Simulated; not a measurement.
# Cs4Sn2As4, a composed functional: a self-consistent calculation at fixed positions

Program: an electronic-structure code (development build), plane waves with its own PAW datasets. The cell is strained, with displaced atoms. It was generated, and needn't be a real material.

## Input

Lengths are in Å, energies in eV and positions fractional. Keys for the starting density, mixing and convergence are left out.

```yaml
crystal:
  lattice:
    - [-0.007021, -0.042656, 7.108002]
    - [7.216682, -3.804166, 3.570321]
    - [7.274212, 3.8999, -3.585122]
  atoms:
    - { symbol: Cs, position: [0.330578, 0.013958, 0.688759] }
    - { symbol: Cs, position: [0.660514, 0.99241, 0.299288] }
    - { symbol: Cs, position: [0.151197, 0.694832, 0.019506] }
    - { symbol: Cs, position: [0.833556, 0.315859, 0.985073] }
    - { symbol: Sn, position: [0.255715, 0.4897, 0.499525] }
    - { symbol: Sn, position: [0.760754, 0.49865, 0.495629] }
    - { symbol: As, position: [0.344547, 0.758857, 0.436188] }
    - { symbol: As, position: [0.664096, 0.223268, 0.568663] }
    - { symbol: As, position: [0.159204, 0.431687, 0.772294] }
    - { symbol: As, position: [0.826009, 0.57957, 0.217442] }
kpoints:
  mp_grid: { grid: [4, 3, 3], shift: [0.0, 0.0, 0.5] }
magnetization:
  spin_polarized: false
scf:
  occupations: { method: fermi_dirac }
  lower_state_search: "off"
hamiltonian:
  pseudopotentials: { kind: paw }
  xc: { exchange: rpw86, correlation: lda }
basis:
  ecutwfc: 420
```

## Result

- Free energy: -55123.8735 eV per cell, -5512.3874 eV per atom (its zero depends on the PAW datasets)
- Energy extrapolated to zero smearing: -55123.8716 eV per cell
- Valence electrons: 124
- k-points at the start of the run: 19
- Spin: not polarised

Electrons near each atom are the smooth valence density's integral over a sphere (radii in Å: Cs 1.40, Sn 1.40, As 1.40). The spheres may overlap, only waves up to 11 Å⁻¹ are summed, and the values aren't ionic charges.

| Atom | Electrons |
|---|---|
| Cs 1 | 6.69 |
| Cs 2 | 6.68 |
| Cs 3 | 6.69 |
| Cs 4 | 6.68 |
| Sn 5 | 12.35 |
| Sn 6 | 12.35 |
| As 7 | 14.09 |
| As 8 | 14.09 |
| As 9 | 14.07 |
| As 10 | 14.09 |

Long-wave Fourier components of the smooth valence density, as its integral over the cell times exp(-iG·r), in electrons:

| h k l | d, Å | Re | Im |
|---|---|---|---|
| 0 1 1 | 7.245 | 33.6 | 1.71 |
| 0 0 1 | 6.809 | -36.1 | -0.21 |
| 0 1 0 | 6.736 | -37.4 | 0.05 |
| 1 0 -1 | 6.386 | 1.04 | 0.08 |
| 1 1 0 | 6.377 | -2.45 | 0.44 |
| 1 1 -1 | 5.242 | -1.42 | -0.42 |
| 1 0 0 | 5.179 | -0.22 | 1.11 |
| 1 0 -2 | 4.268 | -25.6 | 0.29 |
| 1 1 1 | 4.228 | -23.5 | -0.62 |
| 1 2 0 | 4.226 | 27.2 | 1.20 |
| 1 -1 -1 | 4.198 | 23.3 | -0.89 |
| 0 1 2 | 4.110 | -21.2 | -1.39 |
| 0 2 1 | 4.062 | -22.3 | 1.74 |
| 1 -1 -2 | 3.998 | 2.43 | -0.63 |

This state isn't known to be the ground state.
